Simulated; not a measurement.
# Li2V2, PBE: a self-consistent calculation at fixed positions

Program: an electronic-structure code (development build), plane waves with its own PAW datasets. The cell is a known structure type with other elements put in, at an estimated volume. It was generated, and needn't be a real material.

## Input

Lengths are in Å, energies in eV and positions fractional. Keys for the starting density, mixing and convergence are left out.

```yaml
crystal:
  lattice:
    - [0.0, 2.9061198, 2.9061198]
    - [2.9061198, 0.0, 2.9061198]
    - [2.9061198, 2.9061198, 0.0]
  atoms:
    - { symbol: Li, position: [0.5, 0.5, 0.5], spin: 0.0 }
    - { symbol: Li, position: [0.75, 0.75, 0.75], spin: 0.0 }
    - { symbol: V, position: [0.0, 0.0, 0.0], spin: 2.0 }
    - { symbol: V, position: [0.25, 0.25, 0.25], spin: -2.0 }
kpoints:
  mp_grid: { grid: [5, 5, 5], shift: [0.0, 0.0, 0.0] }
magnetization:
  spin_polarized: true
scf:
  occupations: { method: fermi_dirac }
hamiltonian:
  pseudopotentials: { kind: paw }
  xc: pbe
basis:
  ecutwfc: 420
```

## Result

- Free energy: -6231.2052 eV per cell, -1557.8013 eV per atom (its zero depends on the PAW datasets)
- Energy extrapolated to zero smearing: -6231.1447 eV per cell
- Valence electrons: 32
- k-points at the start of the run: 10
- Spin: collinear
- Total spin moment of the cell: about -3.3 μB

Electrons near each atom are the smooth valence density's integral over a sphere (radii in Å: Li 1.40, V 1.40). The spheres may overlap, only waves up to 11 Å⁻¹ are summed, and the values aren't ionic charges. The spin moments are the program's own, from other spheres that don't overlap.

| Atom | Electrons | Spin moment, μB |
|---|---|---|
| Li 1 | 3.36 | -0.01 |
| Li 2 | 3.36 | -0.01 |
| V 3 | 12.31 | -1.33 |
| V 4 | 12.31 | -1.33 |

Long-wave Fourier components of the smooth valence density, as its integral over the cell times exp(-iG·r), in electrons:

| h k l | d, Å | Re | Im |
|---|---|---|---|
| 1 1 1 | 3.356 | 6.93 | 6.93 |
| 0 1 0 | 3.356 | 6.93 | -6.93 |
| 1 0 0 | 3.356 | 6.93 | -6.93 |
| 0 0 1 | 3.356 | 6.93 | -6.93 |
| 1 2 1 | 2.055 | 14.8 | 0.00 |
| 2 1 1 | 2.055 | 14.8 | 0.00 |
| 0 1 -1 | 2.055 | 14.8 | 0.00 |
| 1 0 -1 | 2.055 | 14.8 | 0.00 |
| 1 1 2 | 2.055 | 14.8 | 0.00 |
| 1 -1 0 | 2.055 | 14.8 | 0.00 |
| 0 2 1 | 1.752 | 3.46 | 3.46 |
| 1 2 2 | 1.752 | 3.46 | -3.46 |
| 2 0 1 | 1.752 | 3.46 | 3.46 |
| 2 1 2 | 1.752 | 3.46 | -3.46 |

This state isn't known to be the ground state.
